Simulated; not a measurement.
# Ru4Se8, PBE: a self-consistent calculation at fixed positions

Program: an electronic-structure code (development build), plane waves with its own PAW datasets. The cell is a slab in vacuum. It was generated, and needn't be a real material.

## Input

Lengths are in Å, energies in eV and positions fractional. Keys for the starting density, mixing and convergence are left out.

```yaml
crystal:
  lattice:
    - [6.017583, 0.0, 0.0]
    - [-0.006071, 8.497804, 0.0]
    - [0.0, 0.0, 20.31683349]
  atoms:
    - { symbol: Ru, position: [0.988097, 0.802485, 0.47704801] }
    - { symbol: Ru, position: [0.51597, 0.576535, 0.58162772] }
    - { symbol: Ru, position: [0.005928, 0.313927, 0.47707282] }
    - { symbol: Ru, position: [0.49582, 0.052014, 0.58009448] }
    - { symbol: Se, position: [0.389159, 0.416797, 0.46934672] }
    - { symbol: Se, position: [0.862772, 0.930624, 0.57501434] }
    - { symbol: Se, position: [0.619003, 0.829374, 0.42517202] }
    - { symbol: Se, position: [0.107164, 0.065012, 0.41837228] }
    - { symbol: Se, position: [0.645921, 0.175843, 0.47171556] }
    - { symbol: Se, position: [0.119962, 0.174298, 0.57510026] }
    - { symbol: Se, position: [0.384114, 0.802742, 0.53001796] }
    - { symbol: Se, position: [0.898119, 0.550549, 0.52205105] }
kpoints:
  mp_grid: { grid: [3, 2, 1], shift: [0.0, 0.5, 0.0] }
magnetization:
  spin_polarized: false
scf:
  occupations: { method: fermi_dirac }
  lower_state_search: "off"
hamiltonian:
  pseudopotentials: { kind: paw }
  xc: pbe
efield:
  axis: 3
  dipole_correction: true
  amplitude: -0.06
basis:
  ecutwfc: 420
```

## Result

- Free energy: -67262.6099 eV per cell, -5605.2175 eV per atom (its zero depends on the PAW datasets)
- Energy extrapolated to zero smearing: -67262.4529 eV per cell
- Valence electrons: 192
- k-points at the start of the run: 3
- Spin: not polarised

Electrons near each atom are the smooth valence density's integral over a sphere (radii in Å: Ru 1.40, Se 1.40). The spheres may overlap, only waves up to 11 Å⁻¹ are summed, and the values aren't ionic charges.

| Atom | Electrons |
|---|---|
| Ru 1 | 15.17 |
| Ru 2 | 14.90 |
| Ru 3 | 15.32 |
| Ru 4 | 15.08 |
| Se 5 | 14.89 |
| Se 6 | 15.08 |
| Se 7 | 14.86 |
| Se 8 | 14.89 |
| Se 9 | 14.93 |
| Se 10 | 15.04 |
| Se 11 | 15.19 |
| Se 12 | 15.21 |

Long-wave Fourier components of the smooth valence density, as its integral over the cell times exp(-iG·r), in electrons:

| h k l | d, Å | Re | Im |
|---|---|---|---|
| 0 0 1 | 20.317 | -177 | 9.56 |
| 0 0 2 | 10.158 | 138 | -15.2 |
| 0 1 0 | 8.498 | 26.0 | 0.64 |
| 0 1 1 | 7.840 | -22.9 | -0.49 |
| 0 1 -1 | 7.840 | -19.2 | -0.51 |
| 0 0 3 | 6.772 | -85.4 | 14.9 |
| 0 1 2 | 6.518 | 12.3 | -0.19 |
| 0 1 -2 | 6.518 | 3.62 | 0.44 |
| 1 0 0 | 6.018 | 1.69 | 4.63 |
| 1 0 1 | 5.770 | -2.82 | -10.3 |
| 1 0 -1 | 5.770 | -2.73 | 1.24 |
| 0 1 3 | 5.296 | 1.34 | 1.43 |
| 0 1 -3 | 5.296 | 16.8 | -0.64 |
| 1 0 2 | 5.177 | 5.31 | 13.5 |

This state isn't known to be the ground state.
